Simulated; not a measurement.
# Ni6Cd2Si4, r2SCAN: a self-consistent calculation at fixed positions

Program: an electronic-structure code (development build), plane waves with its own PAW datasets. The cell is a known structure type with other elements put in, then strained and with its atoms displaced. It was generated, and needn't be a real material.

## Input

Lengths are in Å, energies in eV and positions fractional. Keys for the starting density, mixing and convergence are left out.

```yaml
crystal:
  lattice:
    - [0.022908, 3.292021, 0.033305]
    - [5.230894, -1.608346, 0.015111]
    - [1.73474, -0.082478, -9.206559]
  atoms:
    - { symbol: Ni, position: [0.18527, 0.427434, 0.755854] }
    - { symbol: Ni, position: [0.794368, 0.536614, 0.258957] }
    - { symbol: Ni, position: [0.503338, 0.966121, 0.720358] }
    - { symbol: Ni, position: [0.514391, 0.018323, 0.29318] }
    - { symbol: Ni, position: [0.590958, 0.261964, 0.000323] }
    - { symbol: Ni, position: [0.384593, 0.728919, 0.990045] }
    - { symbol: Cd, position: [0.171407, 0.280931, 0.47309] }
    - { symbol: Cd, position: [0.897403, 0.729153, 0.526019] }
    - { symbol: Si, position: [0.174113, 0.293043, 0.20138] }
    - { symbol: Si, position: [0.835013, 0.692866, 0.807786] }
    - { symbol: Si, position: [0.019441, 0.031452, 0.891991] }
    - { symbol: Si, position: [0.004172, 0.976406, 0.122873] }
kpoints:
  mp_grid: { grid: [6, 4, 2], shift: [0.0, 0.0, 0.0] }
magnetization:
  spin_polarized: false
scf:
  occupations: { method: fermi_dirac }
  lower_state_search: "off"
hamiltonian:
  pseudopotentials: { kind: paw }
  xc: r2scan
basis:
  ecutwfc: 500
```

## Result

- Free energy: -54162.9242 eV per cell, -4513.5770 eV per atom (its zero depends on the PAW datasets)
- Energy extrapolated to zero smearing: -54162.8438 eV per cell
- Valence electrons: 164
- k-points at the start of the run: 28
- Spin: not polarised

Electrons near each atom are the smooth valence density's integral over a sphere (radii in Å: Ni 1.38, Cd 1.40, Si 1.40). The spheres may overlap, only waves up to 11 Å⁻¹ are summed, and the values aren't ionic charges.

| Atom | Electrons |
|---|---|
| Ni 1 | 17.89 |
| Ni 2 | 17.91 |
| Ni 3 | 17.99 |
| Ni 4 | 18.01 |
| Ni 5 | 18.00 |
| Ni 6 | 17.95 |
| Cd 7 | 18.84 |
| Cd 8 | 18.79 |
| Si 9 | 4.53 |
| Si 10 | 4.39 |
| Si 11 | 4.50 |
| Si 12 | 4.50 |

Long-wave Fourier components of the smooth valence density, as its integral over the cell times exp(-iG·r), in electrons:

| h k l | d, Å | Re | Im |
|---|---|---|---|
| 0 0 1 | 9.216 | -3.45 | 0.99 |
| 0 1 0 | 5.157 | -3.79 | -2.03 |
| 0 1 1 | 4.890 | -6.45 | 0.01 |
| 0 0 2 | 4.608 | -0.11 | 7.63 |
| 0 1 -1 | 4.191 | 2.26 | -1.85 |
| 0 1 2 | 3.791 | 3.67 | 0.76 |
| 0 1 -2 | 3.165 | -12.8 | 2.63 |
| 1 0 0 | 3.152 | -19.3 | -3.70 |
| 1 -1 0 | 3.120 | -20.2 | -1.32 |
| 0 0 3 | 3.072 | 18.1 | 0.37 |
| 1 -1 -1 | 3.023 | 4.31 | 2.99 |
| 1 0 1 | 3.015 | -8.45 | 1.71 |
| 1 0 -1 | 2.950 | -52.1 | -1.02 |
| 1 -1 1 | 2.891 | -48.6 | 3.10 |

This state isn't known to be the ground state.
